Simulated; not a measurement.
# NCuCa3, r2SCAN +U: a self-consistent calculation at fixed positions

Program: an electronic-structure code (development build), plane waves with its own PAW datasets. The cell is a known structure type with other elements put in, then strained and with its atoms displaced. It was generated, and needn't be a real material.

## Input

Lengths are in Å, energies in eV and positions fractional. Keys for the starting density, mixing and convergence are left out.

```yaml
crystal:
  lattice:
    - [4.615346, -0.032437, 0.011624]
    - [-0.032437, 4.618961, -0.061301]
    - [0.011624, -0.061301, 4.586291]
  atoms:
    - { symbol: "N", position: [0.487597, 0.498238, 0.549477] }
    - { symbol: Cu, position: [0.016645, 0.014423, 0.077197] }
    - { symbol: Ca, position: [0.024305, 0.475529, 0.441309] }
    - { symbol: Ca, position: [0.540003, 0.978483, 0.530563] }
    - { symbol: Ca, position: [0.50081, 0.550526, 0.033009] }
kpoints:
  mp_grid: { grid: [4, 4, 4], shift: [0.5, 0.0, 0.0] }
magnetization:
  spin_polarized: false
scf:
  occupations: { method: gaussian, width: 0.0154 }
  lower_state_search: "off"
hamiltonian:
  pseudopotentials: { kind: paw }
  xc: r2scan
  hubbard:
    projectors: all-electron-ortho-atomic
    sites: [{ species: Cu, l: d, u_eff: 3.02 }]
basis:
  ecutwfc: 500
```

## Result

- Free energy: -12482.1103 eV per cell, -2496.4221 eV per atom (its zero depends on the PAW datasets)
- Energy extrapolated to zero smearing: -12482.1100 eV per cell
- Valence electrons: 54
- k-points at the start of the run: 32
- Spin: not polarised

Electrons near each atom are the smooth valence density's integral over a sphere (radii in Å: N 1.02, Cu 1.40, Ca 1.40). The spheres may overlap, only waves up to 11 Å⁻¹ are summed, and the values aren't ionic charges.

| Atom | Electrons |
|---|---|
| N 1 | 4.92 |
| Cu 2 | 18.39 |
| Ca 3 | 8.73 |
| Ca 4 | 8.67 |
| Ca 5 | 8.72 |

Eigenvalues of the Hubbard occupation matrices (for one spin):

- Cu 2 3d: 0.99 0.99 0.99 0.99 0.99

Long-wave Fourier components of the smooth valence density, as its integral over the cell times exp(-iG·r), in electrons:

| h k l | d, Å | Re | Im |
|---|---|---|---|
| 0 1 0 | 4.617 | 5.22 | 0.60 |
| 1 0 0 | 4.615 | 4.93 | -1.38 |
| 0 0 1 | 4.585 | 3.65 | -9.30 |
| 0 1 -1 | 3.298 | 11.9 | 4.57 |
| 1 -1 0 | 3.287 | 13.5 | 5.99 |
| 1 0 1 | 3.260 | 10.0 | -11.9 |
| 1 0 -1 | 3.245 | 12.6 | 8.58 |
| 1 1 0 | 3.242 | 12.4 | -3.77 |
| 0 1 1 | 3.211 | 10.4 | -3.17 |
| 1 -1 1 | 2.700 | 23.4 | -7.81 |
| 1 1 -1 | 2.666 | 25.0 | 0.72 |
| 1 -1 -1 | 2.644 | 22.5 | 3.46 |
| 1 1 1 | 2.628 | 21.2 | -10.1 |
| 0 2 0 | 2.309 | 27.0 | -2.39 |

This state isn't known to be the ground state.
